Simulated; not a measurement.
# C2S4, PBE: a self-consistent calculation at fixed positions

Program: an electronic-structure code (development build), plane waves with its own PAW datasets. The cell matches entry 1506830 of the Crystallography Open Database, at 1.011 times its volume per atom.

## Input

Lengths are in Å, energies in eV and positions fractional. Keys for the starting density, mixing and convergence are left out.

```yaml
crystal:
  lattice:
    - [2.918574, 2.617252, 0.0]
    - [2.918574, -2.617252, 0.0]
    - [0.0, 0.0, -8.076392]
  atoms:
    - { symbol: C, position: [0.0, 0.0, 0.0] }
    - { symbol: C, position: [0.5, 0.5, 0.5] }
    - { symbol: S, position: [0.2237, 0.7763, 0.8732] }
    - { symbol: S, position: [0.2763, 0.7237, 0.3732] }
    - { symbol: S, position: [0.7763, 0.2237, 0.1268] }
    - { symbol: S, position: [0.7237, 0.2763, 0.6268] }
kpoints:
  mp_grid: { grid: [5, 5, 3], shift: [0.0, 0.0, 0.0] }
magnetization:
  spin_polarized: false
scf:
  occupations: { method: fermi_dirac, width: 0.0388 }
  lower_state_search: "off"
hamiltonian:
  pseudopotentials: { kind: paw }
  xc: pbe
basis:
  ecutwfc: 420
```

## Result

- Free energy: -4107.7150 eV per cell, -684.6192 eV per atom (its zero depends on the PAW datasets)
- Energy extrapolated to zero smearing: -4107.7150 eV per cell
- Valence electrons: 32
- k-points at the start of the run: 18
- Spin: not polarised

Electrons near each atom are the smooth valence density's integral over a sphere (radii in Å: C 1.06, S 1.32). The spheres may overlap, only waves up to 11 Å⁻¹ are summed, and the values aren't ionic charges.

| Atom | Electrons |
|---|---|
| C 1 | 4.32 |
| C 2 | 4.32 |
| S 3 | 5.71 |
| S 4 | 5.71 |
| S 5 | 5.71 |
| S 6 | 5.71 |

Long-wave Fourier components of the smooth valence density, as its integral over the cell times exp(-iG·r), in electrons:

| h k l | d, Å | Re | Im |
|---|---|---|---|
| 0 0 2 | 4.038 | 5.57 | 0.00 |
| 0 1 1 | 3.510 | 6.72 | 0.00 |
| 0 1 -1 | 3.510 | 6.72 | 0.00 |
| 1 0 1 | 3.510 | 6.72 | 0.00 |
| 1 0 -1 | 3.510 | 6.72 | 0.00 |
| 1 1 0 | 2.919 | 14.0 | 0.00 |
| 0 1 2 | 2.804 | -8.97 | 0.00 |
| 0 1 -2 | 2.804 | 8.97 | 0.00 |
| 1 0 2 | 2.804 | 8.97 | 0.00 |
| 1 0 -2 | 2.804 | -8.97 | 0.00 |
| 1 -1 0 | 2.617 | -3.61 | 0.00 |
| 1 -1 1 | 2.490 | 1.95 | 0.00 |
| 1 -1 -1 | 2.490 | -1.95 | 0.00 |
| 1 1 2 | 2.365 | 3.35 | 0.00 |

This state isn't known to be the ground state.
